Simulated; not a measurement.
# Cu2K2O4, r2SCAN: a self-consistent calculation at fixed positions

Program: an electronic-structure code (development build), plane waves with its own PAW datasets. The cell matches entry 1530993 of the Crystallography Open Database, at 1.013 times its volume per atom.

## Input

Lengths are in Å, energies in eV and positions fractional. Keys for the starting density, mixing and convergence are left out.

```yaml
crystal:
  lattice:
    - [2.19723458, 5.87553083, 0.0]
    - [2.19723458, -5.87553083, 0.0]
    - [0.0, 0.0, -5.44110616]
  atoms:
    - { symbol: Cu, position: [0.0059, 0.9941, 0.75] }
    - { symbol: Cu, position: [0.9941, 0.0059, 0.25] }
    - { symbol: K, position: [0.3005, 0.6995, 0.75] }
    - { symbol: K, position: [0.6995, 0.3005, 0.25] }
    - { symbol: O, position: [0.1049, 0.8951, 0.0] }
    - { symbol: O, position: [0.8951, 0.1049, 0.5] }
    - { symbol: O, position: [0.8951, 0.1049, 0.0] }
    - { symbol: O, position: [0.1049, 0.8951, 0.5] }
kpoints:
  mp_grid: { grid: [5, 5, 4], shift: [0.5, 0.5, 0.5] }
magnetization:
  spin_polarized: true
scf:
  occupations: { method: methfessel_paxton, width: 0.0185 }
hamiltonian:
  pseudopotentials: { kind: paw }
  xc: r2scan
basis:
  ecutwfc: 500
```

## Result

- Free energy: -18620.5134 eV per cell, -2327.5642 eV per atom (its zero depends on the PAW datasets)
- Energy extrapolated to zero smearing: -18620.5134 eV per cell
- Valence electrons: 80
- k-points at the start of the run: 18
- Spin: collinear, with every site's spin moment under 0.01 μB

Electrons near each atom are the smooth valence density's integral over a sphere (radii in Å: Cu 1.40, K 1.40, O 0.95). The spheres may overlap, only waves up to 11 Å⁻¹ are summed, and the values aren't ionic charges.

| Atom | Electrons |
|---|---|
| Cu 1 | 19.82 |
| Cu 2 | 19.82 |
| K 3 | 7.85 |
| K 4 | 7.85 |
| O 5 | 5.66 |
| O 6 | 5.66 |
| O 7 | 5.66 |
| O 8 | 5.66 |

Long-wave Fourier components of the smooth valence density, as its integral over the cell times exp(-iG·r), in electrons:

| h k l | d, Å | Re | Im |
|---|---|---|---|
| 1 -1 0 | 5.875 | 28.4 | 0.00 |
| 0 1 0 | 4.116 | 44.8 | 0.00 |
| 1 0 0 | 4.116 | 44.8 | 0.00 |
| 1 -1 1 | 3.992 | -5.06 | 0.00 |
| 1 -1 -1 | 3.992 | 5.06 | 0.00 |
| 0 1 1 | 3.283 | -11.5 | 0.00 |
| 0 1 -1 | 3.283 | 11.5 | 0.00 |
| 1 0 1 | 3.283 | 11.5 | 0.00 |
| 1 0 -1 | 3.283 | -11.5 | 0.00 |
| 2 -2 0 | 2.938 | 15.3 | 0.00 |
| 1 -2 0 | 2.924 | 29.2 | 0.00 |
| 2 -1 0 | 2.924 | 29.2 | 0.00 |
| 0 0 2 | 2.721 | -19.7 | 0.00 |
| 2 -2 1 | 2.585 | 12.3 | 0.00 |

This state isn't known to be the ground state.
